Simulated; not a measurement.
# Fe4As4, r2SCAN: a self-consistent calculation at fixed positions

Program: an electronic-structure code (development build), plane waves with its own PAW datasets. The cell is a slab in vacuum. It was generated, and needn't be a real material.

## Input

Lengths are in Å, energies in eV and positions fractional. Keys for the starting density, mixing and convergence are left out.

```yaml
crystal:
  lattice:
    - [6.478761, 0.0, 0.0]
    - [-2.086802, 6.525454, 0.0]
    - [0.0, 0.0, 12.119164]
  atoms:
    - { symbol: Fe, position: [0.061738, 0.171752, 0.055276] }
    - { symbol: Fe, position: [0.083211, 0.749882, 0.065653] }
    - { symbol: Fe, position: [0.680092, 0.11516, 0.162089] }
    - { symbol: Fe, position: [0.641757, 0.547022, 0.161498] }
    - { symbol: As, position: [0.293235, 0.515958, 0.063201] }
    - { symbol: As, position: [0.836581, 0.36661, 0.020503] }
    - { symbol: As, position: [0.765645, 0.86947, 0.064708] }
    - { symbol: As, position: [0.368457, 0.000322, 0.058904] }
kpoints:
  mp_grid: { grid: [3, 3, 1], shift: [0.0, 0.5, 0.0] }
magnetization:
  spin_polarized: false
scf:
  occupations: { method: gaussian, width: 0.2828 }
  lower_state_search: "off"
hamiltonian:
  pseudopotentials: { kind: paw }
  xc: r2scan
basis:
  ecutwfc: 500
```

## Result

- Free energy: -37390.0980 eV per cell, -4673.7623 eV per atom (its zero depends on the PAW datasets)
- Energy extrapolated to zero smearing: -37389.7778 eV per cell
- Valence electrons: 124
- k-points at the start of the run: 5
- Spin: not polarised

Electrons near each atom are the smooth valence density's integral over a sphere (radii in Å: Fe 1.40, As 1.40). The spheres may overlap, only waves up to 11 Å⁻¹ are summed, and the values aren't ionic charges.

| Atom | Electrons |
|---|---|
| Fe 1 | 15.71 |
| Fe 2 | 15.81 |
| Fe 3 | 15.66 |
| Fe 4 | 15.26 |
| As 5 | 14.02 |
| As 6 | 14.03 |
| As 7 | 14.26 |
| As 8 | 14.26 |

Long-wave Fourier components of the smooth valence density, as its integral over the cell times exp(-iG·r), in electrons:

| h k l | d, Å | Re | Im |
|---|---|---|---|
| 0 0 1 | 12.119 | 100 | -56.6 |
| 0 1 0 | 6.526 | 4.17 | -2.50 |
| 1 0 0 | 6.171 | 6.52 | 13.6 |
| 0 0 2 | 6.060 | 49.5 | -77.9 |
| 0 1 1 | 5.745 | 4.49 | -3.19 |
| 0 1 -1 | 5.745 | 4.47 | 0.76 |
| 1 0 1 | 5.499 | 26.0 | 9.87 |
| 1 0 -1 | 5.499 | -1.55 | -2.86 |
| 1 -1 0 | 5.375 | -6.40 | 3.13 |
| 1 -1 1 | 4.913 | -5.49 | 3.71 |
| 1 -1 -1 | 4.913 | -6.47 | 3.51 |
| 0 1 2 | 4.440 | 7.16 | -4.73 |
| 0 1 -2 | 4.440 | 1.49 | 5.53 |
| 1 0 2 | 4.324 | 31.3 | -13.1 |

This state isn't known to be the ground state.
